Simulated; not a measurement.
# ReF6Rb2, a composed functional: a self-consistent calculation at fixed positions

Program: an electronic-structure code (development build), plane waves with its own PAW datasets. The cell matches entry 2242481 of the Crystallography Open Database, at 1.001 times its volume per atom.

## Input

Lengths are in Å, energies in eV and positions fractional. Keys for the starting density, mixing and convergence are left out.

```yaml
crystal:
  lattice:
    - [5.99525249, 0.0, 0.0]
    - [-2.99762625, 5.19203713, 0.0]
    - [0.0, 0.0, 4.71978819]
  atoms:
    - { symbol: Re, position: [0.0, 0.0, 0.0] }
    - { symbol: F, position: [0.3151, 0.1576, 0.2231] }
    - { symbol: F, position: [0.8424, 0.1575, 0.2231] }
    - { symbol: F, position: [0.8425, 0.6849, 0.2231] }
    - { symbol: F, position: [0.1576, 0.3151, 0.7769] }
    - { symbol: F, position: [0.1575, 0.8424, 0.7769] }
    - { symbol: F, position: [0.6849, 0.8425, 0.7769] }
    - { symbol: Rb, position: [0.3333, 0.6667, 0.2971] }
    - { symbol: Rb, position: [0.6667, 0.3333, 0.7029] }
kpoints:
  mp_grid: { grid: [4, 4, 4], shift: [0.0, 0.0, 0.0] }
magnetization:
  spin_polarized: false
scf:
  occupations: { method: fermi_dirac }
  lower_state_search: "off"
hamiltonian:
  pseudopotentials: { kind: paw }
  xc: { exchange: { rpbe: 0.44, rpw86: 0.56 }, correlation: pbesol }
basis:
  ecutwfc: 420
```

## Result

- Free energy: -22418.8455 eV per cell, -2490.9828 eV per atom (its zero depends on the PAW datasets)
- Energy extrapolated to zero smearing: -22418.6457 eV per cell
- Valence electrons: 75
- k-points at the start of the run: 24
- Spin: not polarised

Electrons near each atom are the smooth valence density's integral over a sphere (radii in Å: Re 1.40, F 0.96, Rb 1.40). The spheres may overlap, only waves up to 11 Å⁻¹ are summed, and the values aren't ionic charges.

| Atom | Electrons |
|---|---|
| Re 1 | 14.27 |
| F 2 | 6.74 |
| F 3 | 6.74 |
| F 4 | 6.74 |
| F 5 | 6.74 |
| F 6 | 6.74 |
| F 7 | 6.74 |
| Rb 8 | 7.45 |
| Rb 9 | 7.45 |

Long-wave Fourier components of the smooth valence density, as its integral over the cell times exp(-iG·r), in electrons:

| h k l | d, Å | Re | Im |
|---|---|---|---|
| 1 -1 0 | 5.192 | 14.2 | 0.00 |
| 1 0 0 | 5.192 | 14.2 | 0.00 |
| 0 1 0 | 5.192 | 14.2 | 0.00 |
| 0 0 1 | 4.720 | 14.0 | 0.00 |
| 1 -1 1 | 3.492 | 11.5 | 0.00 |
| 1 -1 -1 | 3.492 | 12.6 | 0.00 |
| 0 1 1 | 3.492 | 11.5 | 0.00 |
| 0 1 -1 | 3.492 | 12.5 | 0.00 |
| 1 0 1 | 3.492 | 12.5 | 0.00 |
| 1 0 -1 | 3.492 | 11.5 | 0.00 |
| 2 -1 0 | 2.998 | 5.75 | -0.01 |
| 1 -2 0 | 2.998 | 5.75 | 0.01 |
| 1 1 0 | 2.998 | 5.75 | 0.01 |
| 2 -2 0 | 2.596 | -11.4 | 0.00 |

This state isn't known to be the ground state.
